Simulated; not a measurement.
# LuAuGa3, a composed functional: a self-consistent calculation at fixed positions

Program: an electronic-structure code (development build), plane waves with its own PAW datasets. The cell is a known structure type with other elements put in, at an estimated volume. It was generated, and needn't be a real material.

## Input

Lengths are in Å, energies in eV and positions fractional. Keys for the starting density, mixing and convergence are left out.

```yaml
crystal:
  lattice:
    - [0.0, 4.122935, 0.0]
    - [4.122935, 0.0, 0.0]
    - [2.061467, 2.061467, -5.251442]
  atoms:
    - { symbol: Lu, position: [0.1483, 0.1483, 0.7034] }
    - { symbol: Au, position: [0.52047, 0.52047, 0.95906] }
    - { symbol: Ga, position: [0.89813, 0.39813, 0.20374] }
    - { symbol: Ga, position: [0.39813, 0.89813, 0.20374] }
    - { symbol: Ga, position: [0.74362, 0.74362, 0.51276] }
kpoints:
  mp_grid: { grid: [3, 3, 2], shift: [0, 0, 0] }
magnetization:
  spin_polarized: false
scf:
  occupations: { method: fermi_dirac, width: 0.0549 }
hamiltonian:
  pseudopotentials: { kind: paw }
  xc:
    exchange: pbe
    correlation: pbe
    exx: { coeff: 0.23, omega: 0.118 }
basis:
  ecutwfc: 420
```

## Result

The hybrid ran on the mesh above. Its free energy and density were then corrected to a 5×5×4 mesh, by adding the change that a PBE run showed between the two meshes.

- Free energy: -39236.6415 eV per cell, -7847.3283 eV per atom (its zero depends on the PAW datasets)
- Valence electrons: 83
- k-points at the start of the run: 8
- Spin: not polarised

Electrons near each atom are the smooth valence density's integral over a sphere (radii in Å: Lu 1.40, Au 1.40, Ga 1.40). The spheres may overlap, only waves up to 11 Å⁻¹ are summed, and the values aren't ionic charges.

| Atom | Electrons |
|---|---|
| Lu 1 | 22.80 |
| Au 2 | 18.36 |
| Ga 3 | 12.37 |
| Ga 4 | 12.37 |
| Ga 5 | 12.48 |

Long-wave Fourier components of the smooth valence density, as its integral over the cell times exp(-iG·r), in electrons:

| h k l | d, Å | Re | Im |
|---|---|---|---|
| 0 0 1 | 5.251 | 4.49 | 3.99 |
| 0 1 0 | 3.838 | -2.77 | -3.48 |
| 0 1 1 | 3.838 | -2.77 | 3.48 |
| 1 0 0 | 3.838 | -2.77 | -3.48 |
| 1 0 1 | 3.838 | -2.77 | 3.48 |
| 1 1 1 | 2.915 | 19.2 | 0.00 |
| 1 -1 0 | 2.915 | 19.2 | 0.00 |
| 0 1 2 | 2.669 | -23.6 | 9.94 |
| 1 0 2 | 2.669 | -23.6 | 9.94 |
| 0 1 -1 | 2.669 | -23.6 | -9.94 |
| 1 0 -1 | 2.669 | -23.6 | -9.94 |
| 0 0 2 | 2.626 | -9.94 | -14.2 |
| 1 1 0 | 2.549 | -7.82 | -33.7 |
| 1 1 2 | 2.549 | -7.81 | 33.7 |

This state isn't known to be the ground state.
